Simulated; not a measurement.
# Y2Ir4Si4, a composed functional: a self-consistent calculation at fixed positions

Program: an electronic-structure code (development build), plane waves with its own PAW datasets. The cell is a slab in vacuum. It was generated, and needn't be a real material.

## Input

Lengths are in Å, energies in eV and positions fractional. Keys for the starting density, mixing and convergence are left out.

```yaml
crystal:
  lattice:
    - [5.670046, 0.0, 0.0]
    - [1.513377, 3.856672, 0.0]
    - [0.0, 0.0, 19.686234]
  atoms:
    - { symbol: "Y", position: [0.260084, 0.871174, 0.170703] }
    - { symbol: "Y", position: [0.605876, 0.705426, 0.35628] }
    - { symbol: Ir, position: [0.528357, 0.669462, 0.02972] }
    - { symbol: Ir, position: [0.826242, 0.61597, 0.218631] }
    - { symbol: Ir, position: [0.698749, 0.096708, 0.122552] }
    - { symbol: Ir, position: [0.991393, 0.035336, 0.311087] }
    - { symbol: Si, position: [0.304122, 0.320245, 0.052358] }
    - { symbol: Si, position: [0.622502, 0.19763, 0.239414] }
    - { symbol: Si, position: [0.926638, 0.569917, 0.096719] }
    - { symbol: Si, position: [0.196003, 0.432881, 0.289186] }
kpoints:
  mp_grid: { grid: [4, 5, 1], shift: [0.5, 0.0, 0.0] }
magnetization:
  spin_polarized: false
scf:
  occupations: { method: fermi_dirac }
  lower_state_search: "off"
hamiltonian:
  pseudopotentials: { kind: paw }
  xc: { exchange: { b88: 0.65, slater: 0.35 }, correlation: pbe }
basis:
  ecutwfc: 420
```

## Result

- Free energy: -57445.7054 eV per cell, -5744.5705 eV per atom (its zero depends on the PAW datasets)
- Energy extrapolated to zero smearing: -57445.6010 eV per cell
- Valence electrons: 106
- k-points at the start of the run: 10
- Spin: not polarised

Electrons near each atom are the smooth valence density's integral over a sphere (radii in Å: Y 1.40, Ir 1.40, Si 1.40). The spheres may overlap, only waves up to 11 Å⁻¹ are summed, and the values aren't ionic charges.

| Atom | Electrons |
|---|---|
| Y 1 | 8.89 |
| Y 2 | 8.80 |
| Ir 3 | 15.91 |
| Ir 4 | 16.35 |
| Ir 5 | 16.31 |
| Ir 6 | 16.14 |
| Si 7 | 3.77 |
| Si 8 | 4.16 |
| Si 9 | 4.15 |
| Si 10 | 3.82 |

Long-wave Fourier components of the smooth valence density, as its integral over the cell times exp(-iG·r), in electrons:

| h k l | d, Å | Re | Im |
|---|---|---|---|
| 0 0 1 | 19.686 | 30.3 | -75.8 |
| 0 0 2 | 9.843 | -21.5 | -19.9 |
| 0 0 3 | 6.562 | 9.73 | -3.74 |
| 1 0 0 | 5.278 | -3.94 | 24.0 |
| 1 0 1 | 5.098 | 2.20 | -1.77 |
| 1 0 -1 | 5.098 | -35.1 | 14.9 |
| 0 0 4 | 4.922 | -1.37 | -16.3 |
| 1 0 2 | 4.652 | -17.2 | 2.90 |
| 1 0 -2 | 4.652 | -32.5 | -17.0 |
| 1 0 3 | 4.113 | -2.16 | 15.8 |
| 1 0 -3 | 4.113 | -6.18 | -23.2 |
| 0 0 5 | 3.937 | -1.28 | 3.24 |
| 0 1 0 | 3.857 | 6.34 | 16.9 |
| 1 1 0 | 3.857 | 6.60 | -12.9 |

This state isn't known to be the ground state.
